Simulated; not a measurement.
# YRbS2, a composed functional: a self-consistent calculation at fixed positions

Program: an electronic-structure code (development build), plane waves with its own PAW datasets. The cell matches entry 2105804 of the Crystallography Open Database, at 0.976 times its volume per atom.

## Input

Lengths are in Å, energies in eV and positions fractional. Keys for the starting density, mixing and convergence are left out.

```yaml
crystal:
  lattice:
    - [4.011071, 0.0, 0.0]
    - [-2.005535, 3.473696, 0.0]
    - [-2.005535, 1.157899, 7.546196]
  atoms:
    - { symbol: "Y", position: [0.5, 0.5, 0.5] }
    - { symbol: Rb, position: [0.0, 0.0, 0.0] }
    - { symbol: S, position: [0.2309, 0.7691, 0.6927] }
    - { symbol: S, position: [0.7691, 0.2309, 0.3073] }
kpoints:
  mp_grid: { grid: [3, 3, 1], shift: [0, 0, 0] }
magnetization:
  spin_polarized: false
scf:
  occupations: { method: fermi_dirac }
hamiltonian:
  pseudopotentials: { kind: paw }
  xc: { preset: r2scan0, exx: 0.352 }
basis:
  ecutwfc: 500
```

## Result

The hybrid ran on the mesh above. Its free energy and density were then corrected to a 5×5×3 mesh, by adding the change that an r2SCAN run showed between the two meshes.

- Free energy: -8956.7859 eV per cell, -2239.1965 eV per atom (its zero depends on the PAW datasets)
- Valence electrons: 32
- k-points at the start of the run: 4
- Spin: not polarised

Electrons near each atom are the smooth valence density's integral over a sphere (radii in Å: Y 1.40, Rb 1.40, S 1.32). The spheres may overlap, only waves up to 11 Å⁻¹ are summed, and the values aren't ionic charges.

| Atom | Electrons |
|---|---|
| Y 1 | 8.77 |
| Rb 2 | 7.49 |
| S 3 | 5.46 |
| S 4 | 5.46 |

Long-wave Fourier components of the smooth valence density, as its integral over the cell times exp(-iG·r), in electrons:

| h k l | d, Å | Re | Im |
|---|---|---|---|
| 0 0 1 | 7.546 | -5.54 | 0.00 |
| 0 0 2 | 3.773 | 6.13 | 0.00 |
| 1 0 0 | 3.433 | -0.22 | 0.00 |
| 0 1 0 | 3.433 | -0.22 | 0.00 |
| 1 -1 -1 | 3.433 | -0.22 | 0.00 |
| 1 0 -1 | 3.321 | 4.28 | 0.00 |
| 0 1 1 | 3.321 | 4.28 | 0.00 |
| 1 -1 0 | 3.321 | 4.27 | 0.00 |
| 1 0 1 | 2.961 | 13.9 | 0.00 |
| 0 1 -1 | 2.961 | 13.9 | 0.00 |
| 1 -1 -2 | 2.961 | 13.9 | 0.00 |
| 0 1 2 | 2.756 | 1.60 | 0.00 |
| 1 0 -2 | 2.756 | 1.60 | 0.00 |
| 1 -1 1 | 2.756 | 1.60 | 0.00 |

This state isn't known to be the ground state.
